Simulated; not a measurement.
# Bi4Y4Li4, a composed functional: a self-consistent calculation at fixed positions

Program: an electronic-structure code (development build), plane waves with its own PAW datasets. The cell is a known structure type with other elements put in, at an estimated volume. It was generated, and needn't be a real material.

## Input

Lengths are in Å, energies in eV and positions fractional. Keys for the starting density, mixing and convergence are left out.

```yaml
crystal:
  lattice:
    - [7.9307, 0.0, 0.0]
    - [0.0, 4.684069, 0.0]
    - [0.0, 0.0, 8.3399]
  atoms:
    - { symbol: Bi, position: [0.27496, 0.25, 0.40622] }
    - { symbol: Bi, position: [0.22504, 0.75, 0.90622] }
    - { symbol: Bi, position: [0.77496, 0.25, 0.09378] }
    - { symbol: Bi, position: [0.72504, 0.75, 0.59378] }
    - { symbol: "Y", position: [0.00642, 0.25, 0.70636] }
    - { symbol: "Y", position: [0.49358, 0.75, 0.20636] }
    - { symbol: "Y", position: [0.50642, 0.25, 0.79364] }
    - { symbol: "Y", position: [0.99358, 0.75, 0.29364] }
    - { symbol: Li, position: [0.157, 0.25, 0.074] }
    - { symbol: Li, position: [0.343, 0.75, 0.574] }
    - { symbol: Li, position: [0.657, 0.25, 0.426] }
    - { symbol: Li, position: [0.843, 0.75, 0.926] }
kpoints:
  mp_grid: { grid: [3, 4, 2], shift: [0.0, 0.0, 0.5] }
magnetization:
  spin_polarized: false
scf:
  occupations: { method: fermi_dirac }
  lower_state_search: "off"
hamiltonian:
  pseudopotentials: { kind: paw }
  xc: { exchange: r2scan, correlation: pbe }
basis:
  ecutwfc: 500
```

## Result

- Free energy: -65903.6119 eV per cell, -5491.9677 eV per atom (its zero depends on the PAW datasets)
- Energy extrapolated to zero smearing: -65903.4866 eV per cell
- Valence electrons: 116
- k-points at the start of the run: 6
- Spin: not polarised

Electrons near each atom are the smooth valence density's integral over a sphere (radii in Å: Bi 1.40, Y 1.40, Li 1.40). The spheres may overlap, only waves up to 11 Å⁻¹ are summed, and the values aren't ionic charges.

| Atom | Electrons |
|---|---|
| Bi 1 | 13.00 |
| Bi 2 | 13.00 |
| Bi 3 | 13.00 |
| Bi 4 | 13.00 |
| Y 5 | 8.73 |
| Y 6 | 8.73 |
| Y 7 | 8.73 |
| Y 8 | 8.73 |
| Li 9 | 2.73 |
| Li 10 | 2.73 |
| Li 11 | 2.73 |
| Li 12 | 2.73 |

Long-wave Fourier components of the smooth valence density, as its integral over the cell times exp(-iG·r), in electrons:

| h k l | d, Å | Re | Im |
|---|---|---|---|
| 1 0 1 | 5.747 | 2.02 | 0.00 |
| 1 0 -1 | 5.747 | 2.02 | 0.00 |
| 0 0 2 | 4.170 | -2.62 | 0.00 |
| 0 1 1 | 4.084 | -0.34 | 0.00 |
| 0 1 -1 | 4.084 | 0.34 | 0.00 |
| 2 0 0 | 3.965 | -15.4 | 0.00 |
| 1 0 2 | 3.691 | 29.2 | 0.00 |
| 1 0 -2 | 3.691 | -29.2 | 0.00 |
| 1 1 1 | 3.631 | 25.5 | 0.00 |
| 1 1 -1 | 3.631 | 25.5 | 0.00 |
| 1 -1 1 | 3.631 | -25.5 | 0.00 |
| 1 -1 -1 | 3.631 | -25.5 | 0.00 |
| 2 0 1 | 3.581 | 5.13 | 0.00 |
| 2 0 -1 | 3.581 | -5.13 | 0.00 |

This state isn't known to be the ground state.
